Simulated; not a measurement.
# F8Pd2, a composed functional: a self-consistent calculation at fixed positions

Program: an electronic-structure code (development build), plane waves with its own PAW datasets. The cell is a slab in vacuum. It was generated, and needn't be a real material.

## Input

Lengths are in Å, energies in eV and positions fractional. Keys for the starting density, mixing and convergence are left out.

```yaml
crystal:
  lattice:
    - [5.600274, 0.0, 0.0]
    - [1.33714, -5.228048, 0.0]
    - [0.0, 0.0, 19.60393967]
  atoms:
    - { symbol: F, position: [0.086123, 0.040229, 0.56641368] }
    - { symbol: F, position: [0.312775, 0.427963, 0.43358632] }
    - { symbol: F, position: [0.308808, 0.894895, 0.43391936] }
    - { symbol: F, position: [0.838547, 0.308113, 0.46430778] }
    - { symbol: F, position: [0.827455, 0.778248, 0.4337745] }
    - { symbol: F, position: [0.529554, 0.677531, 0.53958504] }
    - { symbol: F, position: [0.493244, 0.132765, 0.54107698] }
    - { symbol: F, position: [0.047123, 0.546368, 0.54860272] }
    - { symbol: Pd, position: [0.231251, 0.22, 0.50760101] }
    - { symbol: Pd, position: [0.589637, 0.636656, 0.44575546] }
kpoints:
  mp_grid: { grid: [4, 4, 1], shift: [0.0, 0.0, 0.0] }
magnetization:
  spin_polarized: false
scf:
  occupations: { method: fermi_dirac }
  lower_state_search: "off"
hamiltonian:
  pseudopotentials: { kind: paw }
  xc: { exchange: slater, correlation: pbe }
efield:
  axis: 3
  dipole_correction: true
  amplitude: -0.148
basis:
  ecutwfc: 420
```

## Result

- Free energy: -19845.3905 eV per cell, -1984.5391 eV per atom (its zero depends on the PAW datasets)
- Energy extrapolated to zero smearing: -19845.3173 eV per cell
- Valence electrons: 92
- k-points at the start of the run: 10
- Spin: not polarised

Electrons near each atom are the smooth valence density's integral over a sphere (radii in Å: F 0.96, Pd 1.40). The spheres may overlap, only waves up to 11 Å⁻¹ are summed, and the values aren't ionic charges.

| Atom | Electrons |
|---|---|
| F 1 | 6.62 |
| F 2 | 6.63 |
| F 3 | 6.65 |
| F 4 | 6.59 |
| F 5 | 6.73 |
| F 6 | 6.56 |
| F 7 | 6.95 |
| F 8 | 6.51 |
| Pd 9 | 18.83 |
| Pd 10 | 18.28 |

Long-wave Fourier components of the smooth valence density, as its integral over the cell times exp(-iG·r), in electrons:

| h k l | d, Å | Re | Im |
|---|---|---|---|
| 0 0 1 | 19.604 | -86.8 | -6.55 |
| 0 0 2 | 9.802 | 72.3 | 11.5 |
| 0 0 3 | 6.535 | -51.3 | -13.6 |
| 1 0 0 | 5.426 | -10.3 | -12.1 |
| 1 0 1 | 5.229 | 13.5 | 16.8 |
| 1 0 -1 | 5.229 | 6.06 | 6.47 |
| 0 1 0 | 5.228 | -7.33 | -0.67 |
| 0 1 1 | 5.051 | 12.9 | 6.44 |
| 0 1 -1 | 5.051 | 1.05 | -3.03 |
| 0 0 4 | 4.901 | 27.9 | 12.5 |
| 1 0 2 | 4.747 | -15.3 | -19.6 |
| 1 0 -2 | 4.747 | -1.25 | -1.31 |
| 0 1 2 | 4.613 | -16.7 | -13.1 |
| 0 1 -2 | 4.613 | 4.66 | 4.03 |

This state isn't known to be the ground state.
